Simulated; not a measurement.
# IrF6Ni, r2SCAN: a self-consistent calculation at fixed positions

Program: an electronic-structure code (development build), plane waves with its own PAW datasets. The cell is a known structure type with other elements put in, then strained and with its atoms displaced. It was generated, and needn't be a real material.

## Input

Lengths are in Å, energies in eV and positions fractional. Keys for the starting density, mixing and convergence are left out.

```yaml
crystal:
  lattice:
    - [3.48999, 2.150197, 2.270054]
    - [-3.402212, 1.800634, 2.443794]
    - [-0.258842, -3.909612, 2.320677]
  atoms:
    - { symbol: Ir, position: [0.988229, 0.996643, 0.015232] }
    - { symbol: F, position: [0.243144, 0.323459, 0.950112] }
    - { symbol: F, position: [0.913009, 0.241461, 0.332855] }
    - { symbol: F, position: [0.337206, 0.946006, 0.247479] }
    - { symbol: F, position: [0.756945, 0.682791, 0.053466] }
    - { symbol: F, position: [0.07382, 0.756264, 0.679956] }
    - { symbol: F, position: [0.671481, 0.081169, 0.761024] }
    - { symbol: Ni, position: [0.513339, 0.513219, 0.496746] }
kpoints:
  mp_grid: { grid: [4, 4, 4], shift: [0.0, 0.0, 0.0] }
magnetization:
  spin_polarized: false
scf:
  occupations: { method: methfessel_paxton, width: 0.1021 }
  lower_state_search: "off"
hamiltonian:
  pseudopotentials: { kind: paw }
  xc: r2scan
basis:
  ecutwfc: 500
```

## Result

- Free energy: -22644.1411 eV per cell, -2830.5176 eV per atom (its zero depends on the PAW datasets)
- Energy extrapolated to zero smearing: -22644.1403 eV per cell
- Valence electrons: 77
- k-points at the start of the run: 36
- Spin: not polarised

Electrons near each atom are the smooth valence density's integral over a sphere (radii in Å: Ir 1.40, F 0.96, Ni 1.38). The spheres may overlap, only waves up to 11 Å⁻¹ are summed, and the values aren't ionic charges.

| Atom | Electrons |
|---|---|
| Ir 1 | 17.62 |
| F 2 | 6.77 |
| F 3 | 6.73 |
| F 4 | 6.80 |
| F 5 | 6.87 |
| F 6 | 6.71 |
| F 7 | 6.82 |
| Ni 8 | 16.54 |

Long-wave Fourier components of the smooth valence density, as its integral over the cell times exp(-iG·r), in electrons:

| h k l | d, Å | Re | Im |
|---|---|---|---|
| 1 0 0 | 4.567 | 2.76 | 2.81 |
| 0 1 0 | 4.524 | 4.03 | 0.65 |
| 0 0 1 | 4.467 | 3.84 | -1.41 |
| 1 0 -1 | 3.555 | 22.0 | -0.54 |
| 1 -1 0 | 3.429 | 20.7 | 0.04 |
| 0 1 -1 | 3.255 | 21.9 | 0.50 |
| 0 1 1 | 3.107 | 17.1 | -1.82 |
| 1 1 0 | 3.035 | 17.7 | -0.71 |
| 1 0 1 | 2.923 | 17.4 | -0.59 |
| 1 -1 -1 | 2.877 | 5.91 | 2.02 |
| 1 1 -1 | 2.720 | 3.64 | 3.79 |
| 1 -1 1 | 2.586 | 6.33 | -0.79 |
| 1 1 1 | 2.342 | -32.0 | 3.23 |
| 2 0 0 | 2.283 | 9.84 | -0.23 |

This state isn't known to be the ground state.
